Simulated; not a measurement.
# Yb2Cl2O4H4, PBE: a self-consistent calculation at fixed positions

Program: an electronic-structure code (development build), plane waves with its own PAW datasets. The cell is strained, with displaced atoms. It was generated, and needn't be a real material.

## Input

Lengths are in Å, energies in eV and positions fractional. Keys for the starting density, mixing and convergence are left out.

```yaml
crystal:
  lattice:
    - [6.279663, 0.035591, 0.034872]
    - [0.020328, 3.615554, 0.003241]
    - [-1.730605, -0.004214, 6.384598]
  atoms:
    - { symbol: Yb, position: [0.280146, 0.241176, 0.117363] }
    - { symbol: Yb, position: [0.719358, 0.746059, 0.910238] }
    - { symbol: Cl, position: [0.230232, 0.756979, 0.418966] }
    - { symbol: Cl, position: [0.772018, 0.257667, 0.591454] }
    - { symbol: O, position: [0.116419, 0.751437, 0.914393] }
    - { symbol: O, position: [0.90869, 0.247862, 0.104005] }
    - { symbol: H, position: [0.129656, 0.746241, 0.758171] }
    - { symbol: H, position: [0.858019, 0.244722, 0.235009] }
    - { symbol: O, position: [0.558367, 0.756357, 0.18057] }
    - { symbol: O, position: [0.432514, 0.259598, 0.825294] }
    - { symbol: H, position: [0.646874, 0.772418, 0.292607] }
    - { symbol: H, position: [0.362254, 0.246808, 0.693644] }
kpoints:
  mp_grid: { grid: [3, 5, 3], shift: [0.5, 0.0, 0.0] }
magnetization:
  spin_polarized: false
scf:
  occupations: { method: fermi_dirac }
  lower_state_search: "off"
hamiltonian:
  pseudopotentials: { kind: paw }
  xc: pbe
basis:
  ecutwfc: 420
```

## Result

- Free energy: -32092.2035 eV per cell, -2674.3503 eV per atom (its zero depends on the PAW datasets)
- Energy extrapolated to zero smearing: -32091.9086 eV per cell
- Valence electrons: 90
- k-points at the start of the run: 23
- Spin: not polarised

Electrons near each atom are the smooth valence density's integral over a sphere (radii in Å: Yb 1.40, Cl 1.28, O 0.95, H 0.66). The spheres may overlap, only waves up to 11 Å⁻¹ are summed, and the values aren't ionic charges.

| Atom | Electrons |
|---|---|
| Yb 1 | 21.94 |
| Yb 2 | 21.91 |
| Cl 3 | 6.24 |
| Cl 4 | 6.21 |
| O 5 | 5.77 |
| O 6 | 5.85 |
| H 7 | 0.84 |
| H 8 | 0.98 |
| O 9 | 6.03 |
| O 10 | 5.93 |
| H 11 | 1.59 |
| H 12 | 1.34 |

Long-wave Fourier components of the smooth valence density, as its integral over the cell times exp(-iG·r), in electrons:

| h k l | d, Å | Re | Im |
|---|---|---|---|
| 0 0 1 | 6.394 | 37.7 | -3.26 |
| 1 0 0 | 6.070 | -7.94 | -0.98 |
| 1 0 -1 | 5.103 | 15.8 | 1.27 |
| 1 0 1 | 3.928 | -21.9 | 1.27 |
| 0 1 0 | 3.615 | 0.64 | 0.05 |
| 0 0 2 | 3.197 | 8.19 | -2.09 |
| 1 0 -2 | 3.185 | 23.6 | 4.87 |
| 0 1 1 | 3.149 | -12.7 | 0.26 |
| 0 1 -1 | 3.145 | 13.5 | 3.38 |
| 1 1 0 | 3.122 | -23.4 | -2.05 |
| 1 -1 0 | 3.091 | 23.3 | -0.75 |
| 2 0 -1 | 3.062 | -19.0 | -1.89 |
| 2 0 0 | 3.035 | -29.0 | -0.01 |
| 1 1 -1 | 2.962 | -18.8 | -3.82 |

This state isn't known to be the ground state.
